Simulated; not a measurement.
# Cu4SmP2, PBE +U: a self-consistent calculation at fixed positions

Program: an electronic-structure code (development build), plane waves with its own PAW datasets. The cell is a known structure type with other elements put in, then strained and with its atoms displaced. It was generated, and needn't be a real material.

## Input

Lengths are in Å, energies in eV and positions fractional. Keys for the starting density, mixing and convergence are left out.

```yaml
crystal:
  lattice:
    - [4.026946, -0.002269, 0.000787]
    - [-2.015438, 3.493214, 0.006606]
    - [-2.012676, 1.180073, 7.432312]
  atoms:
    - { symbol: Cu, position: [0.418382, 0.5556, 0.307802], spin: 1.0 }
    - { symbol: Cu, position: [0.555983, 0.416909, 0.695876], spin: 1.0 }
    - { symbol: Cu, position: [0.14543, 0.863583, 0.426027], spin: 1.0 }
    - { symbol: Cu, position: [0.861385, 0.155596, 0.567897], spin: 1.0 }
    - { symbol: Sm, position: [0.015992, 0.992113, 0.010434], spin: 5.0 }
    - { symbol: P, position: [0.253606, 0.767751, 0.737201], spin: 0.0 }
    - { symbol: P, position: [0.771503, 0.263636, 0.247155], spin: 0.0 }
kpoints:
  mp_grid: { grid: [5, 5, 3], shift: [0.5, 0.0, 0.0] }
magnetization:
  spin_polarized: true
scf:
  occupations: { method: fermi_dirac }
hamiltonian:
  pseudopotentials: { kind: paw }
  xc: pbe
  hubbard:
    projectors: all-electron-ortho-atomic
    sites:
      - { species: Cu, l: d, u_eff: 1.4 }
      - { species: Sm, l: f, u_eff: 5.78 }
basis:
  ecutwfc: 420
```

## Result

- Free energy: -36258.2010 eV per cell, -5179.7430 eV per atom (its zero depends on the PAW datasets)
- Energy extrapolated to zero smearing: -36258.1740 eV per cell
- Valence electrons: 102
- k-points at the start of the run: 38
- Spin: collinear
- Total spin moment of the cell: about 6.0 μB

Electrons near each atom are the smooth valence density's integral over a sphere (radii in Å: Cu 1.40, Sm 1.40, P 1.39). The spheres may overlap, only waves up to 11 Å⁻¹ are summed, and the values aren't ionic charges. The spin moments are the program's own, from other spheres that don't overlap.

| Atom | Electrons | Spin moment, μB |
|---|---|---|
| Cu 1 | 18.90 | -0.01 |
| Cu 2 | 18.90 | -0.01 |
| Cu 3 | 18.86 | 0.00 |
| Cu 4 | 18.81 | 0.00 |
| Sm 5 | 13.88 | 5.77 |
| P 6 | 4.80 | -0.02 |
| P 7 | 4.81 | -0.03 |

Long-wave Fourier components of the smooth valence density, as its integral over the cell times exp(-iG·r), in electrons:

| h k l | d, Å | Re | Im |
|---|---|---|---|
| 0 0 1 | 7.430 | -31.1 | -1.42 |
| 0 0 2 | 3.715 | 0.98 | -0.59 |
| 1 -1 -1 | 3.449 | 0.29 | -0.62 |
| 0 1 0 | 3.448 | 0.87 | -3.07 |
| 1 0 0 | 3.446 | 1.62 | -3.70 |
| 0 1 1 | 3.336 | 20.5 | 1.95 |
| 1 -1 0 | 3.329 | 17.6 | -1.95 |
| 1 0 -1 | 3.326 | 19.7 | 2.51 |
| 1 -1 -2 | 2.960 | -14.0 | -0.47 |
| 1 0 1 | 2.959 | -16.4 | -1.64 |
| 0 1 -1 | 2.954 | -16.1 | 2.28 |
| 0 1 2 | 2.755 | 13.3 | 0.24 |
| 1 -1 1 | 2.746 | 16.2 | -2.28 |
| 1 0 -2 | 2.744 | 13.9 | 1.83 |

This state isn't known to be the ground state. An open f shell has many self-consistent states, and a run often ends in a higher one.
